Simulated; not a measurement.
# Ru2O4, PBE +U: a self-consistent calculation at fixed positions

Program: an electronic-structure code (development build), plane waves with its own PAW datasets. The cell is a known structure type with other elements put in, at an estimated volume. It was generated, and needn't be a real material.

## Input

Lengths are in Å, energies in eV and positions fractional. Keys for the starting density, mixing and convergence are left out.

```yaml
crystal:
  lattice:
    - [4.58147257, 0.0, 0.0]
    - [0.0, 4.58147257, 0.0]
    - [0.0, 0.0, 3.01163867]
  atoms:
    - { symbol: Ru, position: [0.0, 0.0, 0.0], spin: 4.0 }
    - { symbol: Ru, position: [0.5, 0.5, 0.5], spin: 4.0 }
    - { symbol: O, position: [0.304, 0.304, 0.0] }
    - { symbol: O, position: [0.696, 0.696, 0.0] }
    - { symbol: O, position: [0.804, 0.196, 0.5] }
    - { symbol: O, position: [0.196, 0.804, 0.5] }
kpoints:
  mp_grid: { grid: [4, 4, 6], shift: [0.5, 0.5, 0.5] }
magnetization:
  spin_polarized: true
scf:
  occupations: { method: fermi_dirac }
hamiltonian:
  pseudopotentials: { kind: paw }
  xc: pbe
  hubbard:
    projectors: all-electron-ortho-atomic
    sites: [{ species: Ru, l: d, u_eff: 2.81 }]
basis:
  ecutwfc: 420
```

## Result

- Free energy: -14018.2882 eV per cell, -2336.3814 eV per atom (its zero depends on the PAW datasets)
- Energy extrapolated to zero smearing: -14018.2745 eV per cell
- Valence electrons: 56
- k-points at the start of the run: 48 (the crystal's symmetry wasn't imposed)
- Spin: collinear
- Total spin moment of the cell: about 0.0 μB

Electrons near each atom are the smooth valence density's integral over a sphere (radii in Å: Ru 1.40, O 0.95). The spheres may overlap, only waves up to 11 Å⁻¹ are summed, and the values aren't ionic charges. The spin moments are the program's own, from other spheres that don't overlap.

| Atom | Electrons | Spin moment, μB |
|---|---|---|
| Ru 1 | 15.81 | 0.95 |
| Ru 2 | 15.81 | -0.95 |
| O 3 | 5.76 | -0.02 |
| O 4 | 5.76 | -0.02 |
| O 5 | 5.76 | 0.02 |
| O 6 | 5.76 | 0.02 |

Long-wave Fourier components of the smooth valence density, as its integral over the cell times exp(-iG·r), in electrons:

| h k l | d, Å | Re | Im |
|---|---|---|---|
| 1 1 0 | 3.240 | 22.2 | 0.00 |
| 1 -1 0 | 3.240 | 22.2 | 0.00 |
| 0 1 1 | 2.517 | 10.7 | 0.00 |
| 0 1 -1 | 2.517 | 10.7 | 0.00 |
| 1 0 1 | 2.517 | 10.7 | 0.00 |
| 1 0 -1 | 2.517 | 10.7 | 0.00 |
| 0 2 0 | 2.291 | 3.22 | 0.00 |
| 2 0 0 | 2.291 | 3.22 | 0.00 |
| 1 1 1 | 2.206 | -12.0 | 0.00 |
| 1 1 -1 | 2.206 | -12.0 | 0.00 |
| 1 -1 1 | 2.206 | 12.0 | 0.00 |
| 1 -1 -1 | 2.206 | 12.0 | 0.00 |
| 1 2 0 | 2.049 | 7.53 | 0.00 |
| 1 -2 0 | 2.049 | -7.53 | 0.00 |

This state isn't known to be the ground state.
